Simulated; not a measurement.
# AgZn, a composed functional: a self-consistent calculation at fixed positions

Program: an electronic-structure code (development build), plane waves with its own PAW datasets. The cell is a known structure type with other elements put in, at an estimated volume. It was generated, and needn't be a real material.

## Input

Lengths are in Å, energies in eV and positions fractional. Keys for the starting density, mixing and convergence are left out.

```yaml
crystal:
  lattice:
    - [3.249089, 0.0, 0.0]
    - [0.0, 3.249089, 0.0]
    - [0.0, 0.0, 3.249089]
  atoms:
    - { symbol: Ag, position: [0.0, 0.0, 0.0] }
    - { symbol: Zn, position: [0.5, 0.5, 0.5] }
kpoints:
  mp_grid: { grid: [6, 6, 6], shift: [0.0, 0.0, 0.0] }
magnetization:
  spin_polarized: false
scf:
  occupations: { method: fermi_dirac }
  lower_state_search: "off"
hamiltonian:
  pseudopotentials: { kind: paw }
  xc:
    exchange: { pbe: { weight: 1.0, kappa: 0.672, mu: 0.1095 } }
    correlation: lda
basis:
  ecutwfc: 420
```

## Result

- Free energy: -10855.1998 eV per cell, -5427.5999 eV per atom (its zero depends on the PAW datasets)
- Energy extrapolated to zero smearing: -10855.1850 eV per cell
- Valence electrons: 31
- k-points at the start of the run: 20
- Spin: not polarised

Electrons near each atom are the smooth valence density's integral over a sphere (radii in Å: Ag 1.40, Zn 1.40). The spheres may overlap, only waves up to 11 Å⁻¹ are summed, and the values aren't ionic charges.

| Atom | Electrons |
|---|---|
| Ag 1 | 18.09 |
| Zn 2 | 11.11 |

Long-wave Fourier components of the smooth valence density, as its integral over the cell times exp(-iG·r), in electrons:

| h k l | d, Å | Re | Im |
|---|---|---|---|
| 0 0 1 | 3.249 | 4.55 | 0.00 |
| 0 1 0 | 3.249 | 4.55 | 0.00 |
| 1 0 0 | 3.249 | 4.55 | 0.00 |
| 0 1 1 | 2.297 | 17.0 | 0.00 |
| 0 1 -1 | 2.297 | 17.0 | 0.00 |
| 1 0 1 | 2.297 | 17.0 | 0.00 |
| 1 0 -1 | 2.297 | 17.0 | 0.00 |
| 1 1 0 | 2.297 | 17.0 | 0.00 |
| 1 -1 0 | 2.297 | 17.0 | 0.00 |
| 1 1 1 | 1.876 | 1.56 | 0.00 |
| 1 1 -1 | 1.876 | 1.56 | 0.00 |
| 1 -1 1 | 1.876 | 1.56 | 0.00 |
| 1 -1 -1 | 1.876 | 1.56 | 0.00 |
| 0 0 2 | 1.625 | 11.3 | 0.00 |

This state isn't known to be the ground state.
